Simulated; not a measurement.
# Se6Al4, r2SCAN: a self-consistent calculation at fixed positions

Program: an electronic-structure code (development build), plane waves with its own PAW datasets. The cell is a slab in vacuum. It was generated, and needn't be a real material.

## Input

Lengths are in Å, energies in eV and positions fractional. Keys for the starting density, mixing and convergence are left out.

```yaml
crystal:
  lattice:
    - [9.971783, 0.0, 0.0]
    - [4.563529, 10.724797, 0.0]
    - [0.0, 0.0, 13.566855]
  atoms:
    - { symbol: Se, position: [0.042515, 0.759293, 0.038553] }
    - { symbol: Se, position: [0.641431, 0.881051, 0.091656] }
    - { symbol: Se, position: [0.054423, 0.070984, 0.034042] }
    - { symbol: Se, position: [0.636345, 0.250869, 0.09002] }
    - { symbol: Se, position: [0.077318, 0.403713, 0.047926] }
    - { symbol: Se, position: [0.636419, 0.557582, 0.110824] }
    - { symbol: Al, position: [0.081776, 0.224267, 0.125418] }
    - { symbol: Al, position: [0.484865, 0.10612, 0.088962] }
    - { symbol: Al, position: [0.088961, 0.908412, 0.138058] }
    - { symbol: Al, position: [0.513483, 0.759052, 0.080468] }
kpoints:
  mp_grid: { grid: [2, 2, 1], shift: [0.5, 0.0, 0.0] }
magnetization:
  spin_polarized: false
scf:
  occupations: { method: fermi_dirac }
  lower_state_search: "off"
hamiltonian:
  pseudopotentials: { kind: paw }
  xc: r2scan
basis:
  ecutwfc: 500
```

## Result

- Free energy: -35025.0006 eV per cell, -3502.5001 eV per atom (its zero depends on the PAW datasets)
- Energy extrapolated to zero smearing: -35024.8328 eV per cell
- Valence electrons: 108
- k-points at the start of the run: 2
- Spin: not polarised

Electrons near each atom are the smooth valence density's integral over a sphere (radii in Å: Se 1.40, Al 1.40). The spheres may overlap, only waves up to 11 Å⁻¹ are summed, and the values aren't ionic charges.

| Atom | Electrons |
|---|---|
| Se 1 | 14.80 |
| Se 2 | 15.02 |
| Se 3 | 15.09 |
| Se 4 | 14.68 |
| Se 5 | 14.81 |
| Se 6 | 14.89 |
| Al 7 | 1.97 |
| Al 8 | 1.62 |
| Al 9 | 1.94 |
| Al 10 | 2.09 |

Long-wave Fourier components of the smooth valence density, as its integral over the cell times exp(-iG·r), in electrons:

| h k l | d, Å | Re | Im |
|---|---|---|---|
| 0 0 1 | 13.567 | 92.3 | -45.3 |
| 0 1 0 | 10.725 | 3.15 | 0.36 |
| 1 0 0 | 9.176 | 12.3 | 16.4 |
| 1 1 0 | 8.904 | 1.53 | -3.34 |
| 0 1 1 | 8.413 | 4.12 | 1.16 |
| 0 1 -1 | 8.413 | 3.23 | -1.17 |
| 1 0 1 | 7.601 | 29.6 | 17.0 |
| 1 0 -1 | 7.601 | 1.62 | 5.16 |
| 1 1 1 | 7.444 | -2.58 | -1.48 |
| 1 1 -1 | 7.444 | 4.71 | -0.97 |
| 0 0 2 | 6.783 | 55.2 | -70.2 |
| 1 -1 0 | 5.920 | 8.18 | -1.47 |
| 0 1 2 | 5.733 | 5.42 | 0.80 |
| 0 1 -2 | 5.733 | 4.95 | -2.29 |

This state isn't known to be the ground state.
